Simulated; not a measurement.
# InNSc3, LDA: a self-consistent calculation at fixed positions

Program: an electronic-structure code (development build), plane waves with its own PAW datasets. The cell is a slab in vacuum. It was generated, and needn't be a real material.

## Input

Lengths are in Å, energies in eV and positions fractional. Keys for the starting density, mixing and convergence are left out.

```yaml
crystal:
  lattice:
    - [4.537251, 0.0, 0.0]
    - [0.008411, 6.383698, 0.0]
    - [0.0, 0.0, 16.29502577]
  atoms:
    - { symbol: In, position: [0.988743, 0.885575, 0.44643857] }
    - { symbol: "N", position: [0.511527, 0.370874, 0.4484001] }
    - { symbol: Sc, position: [0.522519, 0.114762, 0.55356143] }
    - { symbol: Sc, position: [0.993334, 0.371846, 0.45059802] }
    - { symbol: Sc, position: [0.506242, 0.634714, 0.54533227] }
kpoints:
  mp_grid: { grid: [4, 3, 1], shift: [0.5, 0.0, 0.0] }
magnetization:
  spin_polarized: false
scf:
  occupations: { method: fermi_dirac }
hamiltonian:
  pseudopotentials: { kind: paw }
  xc: lda
basis:
  ecutwfc: 420
efield:
  axis: 3
  dipole_correction: true
  amplitude: 0.288
```

## Result

- Free energy: -12096.2663 eV per cell, -2419.2533 eV per atom (its zero depends on the PAW datasets)
- Energy extrapolated to zero smearing: -12096.1612 eV per cell
- Valence electrons: 51
- k-points at the start of the run: 6
- Spin: not polarised

Electrons near each atom are the smooth valence density's integral over a sphere (radii in Å: In 1.40, N 1.02, Sc 1.40). The spheres may overlap, only waves up to 11 Å⁻¹ are summed, and the values aren't ionic charges.

| Atom | Electrons |
|---|---|
| In 1 | 11.45 |
| N 2 | 4.63 |
| Sc 3 | 9.40 |
| Sc 4 | 9.49 |
| Sc 5 | 9.42 |

Long-wave Fourier components of the smooth valence density, as its integral over the cell times exp(-iG·r), in electrons:

| h k l | d, Å | Re | Im |
|---|---|---|---|
| 0 0 1 | 16.295 | -47.3 | -2.62 |
| 0 0 2 | 8.148 | 37.6 | 4.69 |
| 0 1 0 | 6.384 | -0.35 | -1.83 |
| 0 1 1 | 5.944 | -0.05 | 2.38 |
| 0 1 -1 | 5.944 | 1.07 | 1.00 |
| 0 0 3 | 5.432 | -24.6 | -5.80 |
| 0 1 2 | 5.025 | 0.26 | -2.60 |
| 0 1 -2 | 5.025 | -2.05 | 0.01 |
| 1 0 0 | 4.537 | -2.37 | 2.87 |
| 1 0 1 | 4.371 | 2.31 | -11.5 |
| 1 0 -1 | 4.371 | 2.34 | 6.10 |
| 0 1 3 | 4.137 | -0.44 | 2.42 |
| 0 1 -3 | 4.137 | 3.09 | -1.05 |
| 0 0 4 | 4.074 | 11.2 | 5.81 |

This state isn't known to be the ground state.
